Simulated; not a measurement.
# F6Br2, PBE: a self-consistent calculation at fixed positions

Program: an electronic-structure code (development build), plane waves with its own PAW datasets. The cell is strained, with displaced atoms. It was generated, and needn't be a real material.

## Input

Lengths are in Å, energies in eV and positions fractional. Keys for the starting density, mixing and convergence are left out.

```yaml
crystal:
  lattice:
    - [2.690109, 3.61775, 0.002828]
    - [2.64213, -3.582842, -0.030971]
    - [0.035075, -0.030648, -6.531942]
  atoms:
    - { symbol: F, position: [0.10528, 0.877501, 0.017177] }
    - { symbol: F, position: [0.883717, 0.106636, 0.528569] }
    - { symbol: F, position: [0.579682, 0.447908, 0.779736] }
    - { symbol: F, position: [0.434875, 0.560241, 0.29222] }
    - { symbol: F, position: [0.24469, 0.775279, 0.692857] }
    - { symbol: F, position: [0.751506, 0.242125, 0.19854] }
    - { symbol: Br, position: [0.33306, 0.654122, 0.933689] }
    - { symbol: Br, position: [0.654684, 0.348112, 0.430481] }
kpoints:
  mp_grid: { grid: [4, 4, 3], shift: [0.0, 0.5, 0.5] }
magnetization:
  spin_polarized: false
scf:
  occupations: { method: fermi_dirac }
  lower_state_search: "off"
hamiltonian:
  pseudopotentials: { kind: paw }
  xc: pbe
basis:
  ecutwfc: 420
```

## Result

- Free energy: -10406.3918 eV per cell, -1300.7990 eV per atom (its zero depends on the PAW datasets)
- Energy extrapolated to zero smearing: -10406.3918 eV per cell
- Valence electrons: 56
- k-points at the start of the run: 24
- Spin: not polarised

Electrons near each atom are the smooth valence density's integral over a sphere (radii in Å: F 0.96, Br 1.40). The spheres may overlap, only waves up to 11 Å⁻¹ are summed, and the values aren't ionic charges.

| Atom | Electrons |
|---|---|
| F 1 | 6.74 |
| F 2 | 6.70 |
| F 3 | 6.67 |
| F 4 | 6.73 |
| F 5 | 6.70 |
| F 6 | 6.75 |
| Br 7 | 7.11 |
| Br 8 | 7.33 |

Long-wave Fourier components of the smooth valence density, as its integral over the cell times exp(-iG·r), in electrons:

| h k l | d, Å | Re | Im |
|---|---|---|---|
| 0 0 1 | 6.531 | -0.68 | 0.46 |
| 1 0 0 | 4.312 | -5.69 | 0.73 |
| 0 1 0 | 4.258 | -5.65 | 0.68 |
| 1 0 1 | 3.604 | 8.03 | -6.91 |
| 1 -1 0 | 3.600 | -4.17 | -1.05 |
| 1 0 -1 | 3.594 | -6.30 | -8.19 |
| 0 1 1 | 3.590 | -8.25 | 8.62 |
| 0 1 -1 | 3.544 | 7.82 | 6.95 |
| 0 0 2 | 3.266 | -3.98 | -0.83 |
| 1 -1 -1 | 3.166 | -5.99 | -7.42 |
| 1 -1 1 | 3.140 | 4.87 | -7.26 |
| 1 1 0 | 2.666 | 33.4 | -0.19 |
| 0 1 2 | 2.609 | 12.8 | -7.82 |
| 1 0 2 | 2.607 | 14.1 | -8.40 |

This state isn't known to be the ground state.
